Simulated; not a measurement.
# FeO3Sr, PBE: a self-consistent calculation at fixed positions

Program: an electronic-structure code (development build), plane waves with its own PAW datasets. The cell is a known structure type with other elements put in, at an estimated volume. It was generated, and needn't be a real material.

## Input

Lengths are in Å, energies in eV and positions fractional. Keys for the starting density, mixing and convergence are left out.

```yaml
crystal:
  lattice:
    - [3.82307678, 0.0, 0.0]
    - [0.0, 3.82307678, 0.0]
    - [0.0, 0.0, 3.82307678]
  atoms:
    - { symbol: Fe, position: [0.0, 0.0, 0.0], spin: 4.0 }
    - { symbol: O, position: [0.5, 0.0, 0.0] }
    - { symbol: O, position: [0.0, 0.5, 0.0] }
    - { symbol: O, position: [0.0, 0.0, 0.5] }
    - { symbol: Sr, position: [0.5, 0.5, 0.5] }
kpoints:
  mp_grid: { grid: [5, 5, 5], shift: [0.5, 0.5, 0.5] }
magnetization:
  spin_polarized: true
scf:
  occupations: { method: gaussian, width: 0.0439 }
hamiltonian:
  pseudopotentials: { kind: paw }
  xc: pbe
basis:
  ecutwfc: 420
```

## Result

- Free energy: -9729.5387 eV per cell, -1945.9077 eV per atom (its zero depends on the PAW datasets)
- Energy extrapolated to zero smearing: -9729.5366 eV per cell
- Valence electrons: 44
- k-points at the start of the run: 10
- Spin: collinear
- Total spin moment of the cell: about 3.7 μB

Electrons near each atom are the smooth valence density's integral over a sphere (radii in Å: Fe 1.40, O 0.95, Sr 1.40). The spheres may overlap, only waves up to 11 Å⁻¹ are summed, and the values aren't ionic charges. The spin moments are the program's own, from other spheres that don't overlap.

| Atom | Electrons | Spin moment, μB |
|---|---|---|
| Fe 1 | 16.75 | 2.81 |
| O 2 | 5.69 | 0.17 |
| O 3 | 5.69 | 0.17 |
| O 4 | 5.69 | 0.17 |
| Sr 5 | 8.10 | 0.01 |

Long-wave Fourier components of the smooth valence density, as its integral over the cell times exp(-iG·r), in electrons:

| h k l | d, Å | Re | Im |
|---|---|---|---|
| 0 0 1 | 3.823 | 11.6 | 0.00 |
| 0 1 0 | 3.823 | 11.6 | 0.00 |
| 1 0 0 | 3.823 | 11.6 | 0.00 |
| 0 1 1 | 2.703 | 10.4 | 0.00 |
| 0 1 -1 | 2.703 | 10.4 | 0.00 |
| 1 0 1 | 2.703 | 10.4 | 0.00 |
| 1 0 -1 | 2.703 | 10.4 | 0.00 |
| 1 1 0 | 2.703 | 10.4 | 0.00 |
| 1 -1 0 | 2.703 | 10.4 | 0.00 |
| 1 1 1 | 2.207 | -4.07 | 0.00 |
| 1 1 -1 | 2.207 | -4.07 | 0.00 |
| 1 -1 1 | 2.207 | -4.07 | 0.00 |
| 1 -1 -1 | 2.207 | -4.07 | 0.00 |
| 0 0 2 | 1.911 | 18.4 | 0.00 |

This state isn't known to be the ground state.
